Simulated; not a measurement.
# Cl6PuCs2, PBE +U: a self-consistent calculation at fixed positions

Program: an electronic-structure code (development build), plane waves with its own PAW datasets. The cell matches entry 2310852 of the Crystallography Open Database, at 1.009 times its volume per atom.

## Input

Lengths are in Å, energies in eV and positions fractional. Keys for the starting density, mixing and convergence are left out.

```yaml
crystal:
  lattice:
    - [7.47335147, 0.0, 0.0]
    - [-3.73667574, 6.47211297, 0.0]
    - [0.0, 0.0, 6.05893193]
  atoms:
    - { symbol: Cl, position: [0.17, 0.83, 0.25], spin: 0.0 }
    - { symbol: Cl, position: [0.17, 0.34, 0.25], spin: 0.0 }
    - { symbol: Cl, position: [0.66, 0.83, 0.25], spin: 0.0 }
    - { symbol: Cl, position: [0.83, 0.17, 0.75], spin: 0.0 }
    - { symbol: Cl, position: [0.34, 0.17, 0.75], spin: 0.0 }
    - { symbol: Cl, position: [0.83, 0.66, 0.75], spin: 0.0 }
    - { symbol: Pu, position: [0.0, 0.0, 0.0], spin: 5.0 }
    - { symbol: Cs, position: [0.6667, 0.3333, 0.25], spin: 0.0 }
    - { symbol: Cs, position: [0.3333, 0.6667, 0.75], spin: 0.0 }
kpoints:
  mp_grid: { grid: [3, 3, 3], shift: [0.0, 0.0, 0.5] }
magnetization:
  spin_polarized: true
scf:
  occupations: { method: methfessel_paxton, width: 0.0928 }
hamiltonian:
  pseudopotentials: { kind: paw }
  xc: pbe
  hubbard:
    projectors: all-electron-ortho-atomic
    sites: [{ species: Pu, l: f, u_eff: 6.62 }]
basis:
  ecutwfc: 420
```

## Result

- Free energy: -32905.1360 eV per cell, -3656.1262 eV per atom (its zero depends on the PAW datasets)
- Energy extrapolated to zero smearing: -32905.1360 eV per cell
- Valence electrons: 76
- k-points at the start of the run: 10
- Spin: collinear
- Total spin moment of the cell: about 4.0 μB

Electrons near each atom are the smooth valence density's integral over a sphere (radii in Å: Cl 1.28, Pu 1.40, Cs 1.40). The spheres may overlap, only waves up to 11 Å⁻¹ are summed, and the values aren't ionic charges. The spin moments are the program's own, from other spheres that don't overlap.

| Atom | Electrons | Spin moment, μB |
|---|---|---|
| Cl 1 | 6.22 | -0.04 |
| Cl 2 | 6.22 | -0.04 |
| Cl 3 | 6.22 | -0.04 |
| Cl 4 | 6.22 | -0.04 |
| Cl 5 | 6.22 | -0.04 |
| Cl 6 | 6.22 | -0.04 |
| Pu 7 | 12.92 | 3.98 |
| Cs 8 | 6.68 | 0.00 |
| Cs 9 | 6.68 | 0.00 |

Eigenvalues of the Hubbard occupation matrices (spin up; spin down):

- Pu 7 5f: 0.09 0.14 0.14 1.00 1.00 1.00 1.00; 0.00 0.01 0.01 0.01 0.05 0.05 0.05

Long-wave Fourier components of the smooth valence density, as the integral over the cell of the density times exp(-iG·r), in electrons:

| h k l | d, Å | Re | Im |
|---|---|---|---|
| 0 1 0 | 6.472 | 11.4 | 0.00 |
| 1 0 0 | 6.472 | 11.4 | 0.00 |
| 1 -1 0 | 6.472 | 11.3 | 0.00 |
| 0 0 1 | 6.059 | 12.6 | 0.00 |
| 0 1 1 | 4.423 | 10.8 | 0.00 |
| 0 1 -1 | 4.423 | 10.1 | 0.00 |
| 1 0 1 | 4.423 | 10.1 | 0.00 |
| 1 0 -1 | 4.423 | 10.8 | 0.00 |
| 1 -1 1 | 4.423 | 10.8 | 0.00 |
| 1 -1 -1 | 4.423 | 10.0 | 0.00 |
| 1 1 0 | 3.737 | 8.64 | 0.00 |
| 1 -2 0 | 3.737 | 8.64 | 0.00 |
| 2 -1 0 | 3.737 | 8.64 | 0.00 |
| 0 2 0 | 3.236 | -7.25 | 0.00 |

A later search on this cell and these settings reached a lower state, so the state above isn't the ground state. An open f shell has many self-consistent states, and a run often ends in a higher one.
